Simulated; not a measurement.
# Ti2Pb6, a composed functional: a self-consistent calculation at fixed positions

Program: an electronic-structure code (development build), plane waves with its own PAW datasets. The cell is a known structure type with other elements put in, at an estimated volume. It was generated, and needn't be a real material.

## Input

Lengths are in Å, energies in eV and positions fractional. Keys for the starting density, mixing and convergence are left out.

```yaml
crystal:
  lattice:
    - [6.18554737, 0.0, 0.0]
    - [-3.09277368, 5.35684194, 0.0]
    - [-3.09277368, 1.78561431, 5.48460653]
  atoms:
    - { symbol: Ti, position: [0.0, 0.0, 0.0] }
    - { symbol: Ti, position: [0.5, 0.5, 0.5] }
    - { symbol: Pb, position: [0.88, 0.75, 0.75] }
    - { symbol: Pb, position: [0.25, 0.38, 0.75] }
    - { symbol: Pb, position: [0.62, 0.12, 0.75] }
    - { symbol: Pb, position: [0.12, 0.25, 0.25] }
    - { symbol: Pb, position: [0.75, 0.62, 0.25] }
    - { symbol: Pb, position: [0.38, 0.88, 0.25] }
kpoints:
  mp_grid: { grid: [4, 4, 4], shift: [0.0, 0.0, 0.5] }
magnetization:
  spin_polarized: false
scf:
  occupations: { method: fermi_dirac }
  lower_state_search: "off"
hamiltonian:
  pseudopotentials: { kind: paw }
  xc: { exchange: { slater: 0.56, rpw86: 0.44 }, correlation: pbe }
basis:
  ecutwfc: 420
```

## Result

- Free energy: -75239.2122 eV per cell, -9404.9015 eV per atom (its zero depends on the PAW datasets)
- Energy extrapolated to zero smearing: -75239.1248 eV per cell
- Valence electrons: 108
- k-points at the start of the run: 10
- Spin: not polarised

Electrons near each atom are the smooth valence density's integral over a sphere (radii in Å: Ti 1.40, Pb 1.40). The spheres may overlap, only waves up to 11 Å⁻¹ are summed, and the values aren't ionic charges.

| Atom | Electrons |
|---|---|
| Ti 1 | 12.30 |
| Ti 2 | 12.30 |
| Pb 3 | 12.37 |
| Pb 4 | 12.37 |
| Pb 5 | 12.37 |
| Pb 6 | 12.37 |
| Pb 7 | 12.37 |
| Pb 8 | 12.37 |

Long-wave Fourier components of the smooth valence density, as its integral over the cell times exp(-iG·r), in electrons:

| h k l | d, Å | Re | Im |
|---|---|---|---|
| 0 1 1 | 4.489 | 26.7 | 0.00 |
| 1 0 -1 | 4.489 | 26.7 | 0.00 |
| 1 -1 0 | 4.489 | 26.7 | 0.00 |
| 1 0 1 | 3.263 | 9.91 | 0.00 |
| 1 -1 -2 | 3.263 | 9.91 | 0.00 |
| 0 1 -1 | 3.263 | 9.91 | 0.00 |
| 1 1 0 | 3.093 | -6.80 | 0.00 |
| 1 -2 -1 | 3.093 | -6.80 | 0.00 |
| 2 -1 -1 | 3.093 | -6.80 | 0.00 |
| 0 0 2 | 2.742 | -26.8 | 0.00 |
| 1 1 1 | 2.694 | -32.3 | 0.00 |
| 2 -1 0 | 2.694 | 32.3 | 0.00 |
| 2 -1 -2 | 2.694 | -32.3 | 0.00 |
| 1 1 -1 | 2.694 | 32.3 | 0.00 |

This state isn't known to be the ground state.
